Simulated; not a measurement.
# Ga2C6Y6, PBE: a self-consistent calculation at fixed positions

Program: an electronic-structure code (development build), plane waves with its own PAW datasets. The cell is a slab in vacuum. It was generated, and needn't be a real material.

## Input

Lengths are in Å, energies in eV and positions fractional. Keys for the starting density, mixing and convergence are left out.

```yaml
crystal:
  lattice:
    - [12.516252, 0.0, 0.0]
    - [0.152742, -5.431758, 0.0]
    - [0.0, 0.0, 15.749664]
  atoms:
    - { symbol: Ga, position: [0.988857, 0.926922, 0.037807] }
    - { symbol: Ga, position: [0.487419, 0.957063, 0.03652] }
    - { symbol: C, position: [0.761208, 0.495816, 0.103363] }
    - { symbol: C, position: [0.255765, 0.165084, 0.203448] }
    - { symbol: "Y", position: [0.750305, 0.973076, 0.03545] }
    - { symbol: "Y", position: [0.251395, 0.953386, 0.027586] }
    - { symbol: C, position: [0.91655, 0.685807, 0.14857] }
    - { symbol: C, position: [0.414263, 0.954799, 0.170585] }
    - { symbol: C, position: [0.086297, 0.960043, 0.168129] }
    - { symbol: C, position: [0.596444, 0.703428, 0.143077] }
    - { symbol: "Y", position: [0.892918, 0.1871, 0.20341] }
    - { symbol: "Y", position: [0.398386, 0.504547, 0.10075] }
    - { symbol: "Y", position: [0.104119, 0.471435, 0.095679] }
    - { symbol: "Y", position: [0.599233, 0.171228, 0.204508] }
kpoints:
  mp_grid: { grid: [2, 4, 1], shift: [0.5, 0.5, 0.0] }
magnetization:
  spin_polarized: false
scf:
  occupations: { method: fermi_dirac }
  lower_state_search: "off"
hamiltonian:
  pseudopotentials: { kind: paw }
  xc: pbe
basis:
  ecutwfc: 420
```

## Result

- Free energy: -32140.6311 eV per cell, -2295.7594 eV per atom (its zero depends on the PAW datasets)
- Energy extrapolated to zero smearing: -32140.3979 eV per cell
- Valence electrons: 116
- k-points at the start of the run: 4
- Spin: not polarised

Electrons near each atom are the smooth valence density's integral over a sphere (radii in Å: Ga 1.40, C 1.06, Y 1.40). The spheres may overlap, only waves up to 11 Å⁻¹ are summed, and the values aren't ionic charges.

| Atom | Electrons |
|---|---|
| Ga 1 | 11.94 |
| Ga 2 | 11.96 |
| C 3 | 3.13 |
| C 4 | 3.03 |
| Y 5 | 8.70 |
| Y 6 | 8.80 |
| C 7 | 3.22 |
| C 8 | 3.25 |
| C 9 | 3.19 |
| C 10 | 3.18 |
| Y 11 | 8.74 |
| Y 12 | 8.76 |
| Y 13 | 8.73 |
| Y 14 | 8.73 |

Long-wave Fourier components of the smooth valence density, as its integral over the cell times exp(-iG·r), in electrons:

| h k l | d, Å | Re | Im |
|---|---|---|---|
| 0 0 1 | 15.750 | 82.0 | -62.1 |
| 1 0 0 | 12.511 | -0.17 | -0.17 |
| 1 0 1 | 9.796 | 3.53 | -3.67 |
| 1 0 -1 | 9.796 | -3.20 | -4.19 |
| 0 0 2 | 7.875 | 21.7 | -66.6 |
| 1 0 2 | 6.665 | -0.55 | -8.31 |
| 1 0 -2 | 6.665 | 1.59 | -7.98 |
| 2 0 0 | 6.256 | 14.7 | 4.43 |
| 2 0 1 | 5.814 | 12.3 | -4.78 |
| 2 0 -1 | 5.814 | 9.09 | 12.2 |
| 0 1 0 | 5.432 | 30.5 | 1.45 |
| 0 0 3 | 5.250 | -3.42 | -32.5 |
| 0 1 1 | 5.135 | 16.2 | 1.01 |
| 0 1 -1 | 5.135 | 31.9 | 19.0 |

This state isn't known to be the ground state.
